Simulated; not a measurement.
# Co5Tb, PBE: a self-consistent calculation at fixed positions

Program: an electronic-structure code (development build), plane waves with its own PAW datasets. The cell is strained, with displaced atoms. It was generated, and needn't be a real material.

## Input

Lengths are in Å, energies in eV and positions fractional. Keys for the starting density, mixing and convergence are left out.

```yaml
crystal:
  lattice:
    - [4.922537, 0.00588, 0.035177]
    - [-2.456176, 4.257368, -0.017279]
    - [0.028315, 0.000288, 3.964533]
  atoms:
    - { symbol: Co, position: [0.320381, 0.662465, 0.009853] }
    - { symbol: Co, position: [0.683616, 0.377125, 0.038041] }
    - { symbol: Co, position: [0.505503, 0.008798, 0.477541] }
    - { symbol: Co, position: [0.493011, 0.492268, 0.514922] }
    - { symbol: Co, position: [0.011365, 0.491424, 0.486164] }
    - { symbol: Tb, position: [0.989656, 0.986591, 0.034549] }
kpoints:
  mp_grid: { grid: [4, 4, 5], shift: [0.5, 0.5, 0.5] }
magnetization:
  spin_polarized: false
scf:
  occupations: { method: fermi_dirac }
  lower_state_search: "off"
hamiltonian:
  pseudopotentials: { kind: paw }
  xc: pbe
basis:
  ecutwfc: 420
```

## Result

- Free energy: -35568.9610 eV per cell, -5928.1602 eV per atom (its zero depends on the PAW datasets)
- Energy extrapolated to zero smearing: -35568.4023 eV per cell
- Valence electrons: 104
- k-points at the start of the run: 40
- Spin: not polarised

Electrons near each atom are the smooth valence density's integral over a sphere (radii in Å: Co 1.39, Tb 1.40). The spheres may overlap, only waves up to 11 Å⁻¹ are summed, and the values aren't ionic charges.

| Atom | Electrons |
|---|---|
| Co 1 | 16.95 |
| Co 2 | 16.95 |
| Co 3 | 16.85 |
| Co 4 | 16.96 |
| Co 5 | 16.98 |
| Tb 6 | 16.96 |

Long-wave Fourier components of the smooth valence density, as its integral over the cell times exp(-iG·r), in electrons:

| h k l | d, Å | Re | Im |
|---|---|---|---|
| 1 0 0 | 4.266 | -12.1 | -0.07 |
| 0 1 0 | 4.260 | -18.0 | 1.19 |
| 1 -1 0 | 4.258 | -12.9 | -0.29 |
| 0 0 1 | 3.964 | -0.69 | -9.18 |
| 1 0 1 | 2.922 | 15.4 | 0.14 |
| 1 -1 1 | 2.919 | 10.3 | 0.60 |
| 0 1 1 | 2.902 | 7.02 | 3.29 |
| 0 1 -1 | 2.902 | 9.60 | 6.77 |
| 1 0 -1 | 2.886 | 10.9 | 2.94 |
| 1 -1 -1 | 2.884 | 14.3 | -5.35 |
| 1 1 0 | 2.463 | 19.9 | 0.73 |
| 2 -1 0 | 2.461 | 21.0 | 4.26 |
| 1 -2 0 | 2.458 | 19.5 | 1.87 |
| 2 0 0 | 2.133 | 25.1 | 0.14 |

This state isn't known to be the ground state.
